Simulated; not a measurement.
# N2YbSi2, a composed functional: a self-consistent calculation at fixed positions

Program: an electronic-structure code (development build), plane waves with its own PAW datasets. The cell is a known structure type with other elements put in, at an estimated volume. It was generated, and needn't be a real material.

## Input

Lengths are in Å, energies in eV and positions fractional. Keys for the starting density, mixing and convergence are left out.

```yaml
crystal:
  lattice:
    - [0.0, 4.01017, 0.0]
    - [4.01017, 0.0, 0.0]
    - [2.005085, 2.005085, -4.590593]
  atoms:
    - { symbol: "N", position: [0.75, 0.25, 0.5] }
    - { symbol: "N", position: [0.25, 0.75, 0.5] }
    - { symbol: Yb, position: [0.0, 0.0, 0.0] }
    - { symbol: Si, position: [0.375, 0.375, 0.25] }
    - { symbol: Si, position: [0.625, 0.625, 0.75] }
kpoints:
  mp_grid: { grid: [5, 5, 4], shift: [0.0, 0.0, 0.0] }
magnetization:
  spin_polarized: false
scf:
  occupations: { method: gaussian, width: 0.1271 }
  lower_state_search: "off"
hamiltonian:
  pseudopotentials: { kind: paw }
  xc:
    exchange: { pbe: { weight: 1.0, kappa: 1.098, mu: 0.2062 } }
    correlation: { pbe: { weight: 1.0, beta: 0.0693 } }
basis:
  ecutwfc: 420
```

## Result

- Free energy: -15816.4141 eV per cell, -3163.2828 eV per atom (its zero depends on the PAW datasets)
- Energy extrapolated to zero smearing: -15816.4024 eV per cell
- Valence electrons: 42
- k-points at the start of the run: 33
- Spin: not polarised

Electrons near each atom are the smooth valence density's integral over a sphere (radii in Å: N 1.02, Yb 1.40, Si 1.40). The spheres may overlap, only waves up to 11 Å⁻¹ are summed, and the values aren't ionic charges.

| Atom | Electrons |
|---|---|
| N 1 | 4.55 |
| N 2 | 4.55 |
| Yb 3 | 22.02 |
| Si 4 | 3.28 |
| Si 5 | 3.28 |

Long-wave Fourier components of the smooth valence density, as its integral over the cell times exp(-iG·r), in electrons:

| h k l | d, Å | Re | Im |
|---|---|---|---|
| 0 0 1 | 4.591 | 11.5 | 0.00 |
| 0 1 0 | 3.675 | 15.9 | 0.00 |
| 0 1 1 | 3.675 | 15.9 | 0.00 |
| 1 0 0 | 3.675 | 15.9 | 0.00 |
| 1 0 1 | 3.675 | 15.9 | 0.00 |
| 1 1 1 | 2.836 | 11.0 | 0.00 |
| 1 -1 0 | 2.836 | 11.0 | 0.00 |
| 0 1 2 | 2.433 | 14.7 | 0.00 |
| 0 1 -1 | 2.433 | 14.7 | 0.00 |
| 1 0 2 | 2.433 | 14.7 | 0.00 |
| 1 0 -1 | 2.433 | 14.7 | 0.00 |
| 1 1 0 | 2.413 | 19.6 | 0.00 |
| 1 1 2 | 2.413 | 19.6 | 0.00 |
| 1 -1 1 | 2.413 | 19.6 | 0.00 |

This state isn't known to be the ground state.
